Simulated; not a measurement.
# Te4Zr5, r2SCAN: a self-consistent calculation at fixed positions

Program: an electronic-structure code (development build), plane waves with its own PAW datasets. The cell matches entry 8101423 of the Crystallography Open Database, at 1.018 times its volume per atom.

## Input

Lengths are in Å, energies in eV and positions fractional. Keys for the starting density, mixing and convergence are left out.

```yaml
crystal:
  lattice:
    - [-5.41429284, 5.41429284, 1.93223908]
    - [5.41429284, -5.41429284, 1.93223908]
    - [5.41429284, 5.41429284, -1.93223908]
  atoms:
    - { symbol: Te, position: [0.28206, 0.05132, 0.33338] }
    - { symbol: Te, position: [0.05132, 0.71794, 0.76926] }
    - { symbol: Te, position: [0.71794, 0.94868, 0.66662] }
    - { symbol: Te, position: [0.94868, 0.28206, 0.23074] }
    - { symbol: Zr, position: [0.0, 0.0, 0.0] }
    - { symbol: Zr, position: [0.36773, 0.30885, 0.67658] }
    - { symbol: Zr, position: [0.30885, 0.63227, 0.94112] }
    - { symbol: Zr, position: [0.63227, 0.69115, 0.32342] }
    - { symbol: Zr, position: [0.69115, 0.36773, 0.05888] }
kpoints:
  mp_grid: { grid: [5, 5, 3], shift: [0.5, 0.5, 0.0] }
magnetization:
  spin_polarized: false
scf:
  occupations: { method: fermi_dirac }
  lower_state_search: "off"
hamiltonian:
  pseudopotentials: { kind: paw }
  xc: r2scan
basis:
  ecutwfc: 500
```

## Result

- Free energy: -48963.2125 eV per cell, -5440.3569 eV per atom (its zero depends on the PAW datasets)
- Energy extrapolated to zero smearing: -48963.1264 eV per cell
- Valence electrons: 124
- k-points at the start of the run: 38
- Spin: not polarised

Electrons near each atom are the smooth valence density's integral over a sphere (radii in Å: Te 1.40, Zr 1.40). The spheres may overlap, only waves up to 11 Å⁻¹ are summed, and the values aren't ionic charges.

| Atom | Electrons |
|---|---|
| Te 1 | 14.29 |
| Te 2 | 14.29 |
| Te 3 | 14.29 |
| Te 4 | 14.29 |
| Zr 5 | 10.08 |
| Zr 6 | 10.03 |
| Zr 7 | 10.03 |
| Zr 8 | 10.03 |
| Zr 9 | 10.03 |

Long-wave Fourier components of the smooth valence density, as its integral over the cell times exp(-iG·r), in electrons:

| h k l | d, Å | Re | Im |
|---|---|---|---|
| 0 0 1 | 7.657 | 9.89 | 0.00 |
| 1 -1 0 | 7.657 | 9.89 | 0.00 |
| 1 -1 1 | 5.414 | -9.24 | 0.00 |
| 1 -1 -1 | 5.414 | -9.24 | 0.00 |
| 0 0 2 | 3.829 | -23.3 | 0.00 |
| 2 -2 0 | 3.829 | -23.3 | 0.00 |
| 0 1 0 | 3.640 | 8.51 | 0.00 |
| 0 1 -1 | 3.640 | 8.50 | 0.00 |
| 1 0 0 | 3.640 | 8.50 | 0.00 |
| 1 0 -1 | 3.640 | 8.50 | 0.00 |
| 1 -1 2 | 3.424 | 13.9 | 0.00 |
| 1 -1 -2 | 3.424 | -6.59 | 0.00 |
| 2 -2 1 | 3.424 | -6.59 | 0.00 |
| 2 -2 -1 | 3.424 | 13.9 | 0.00 |

This state isn't known to be the ground state.
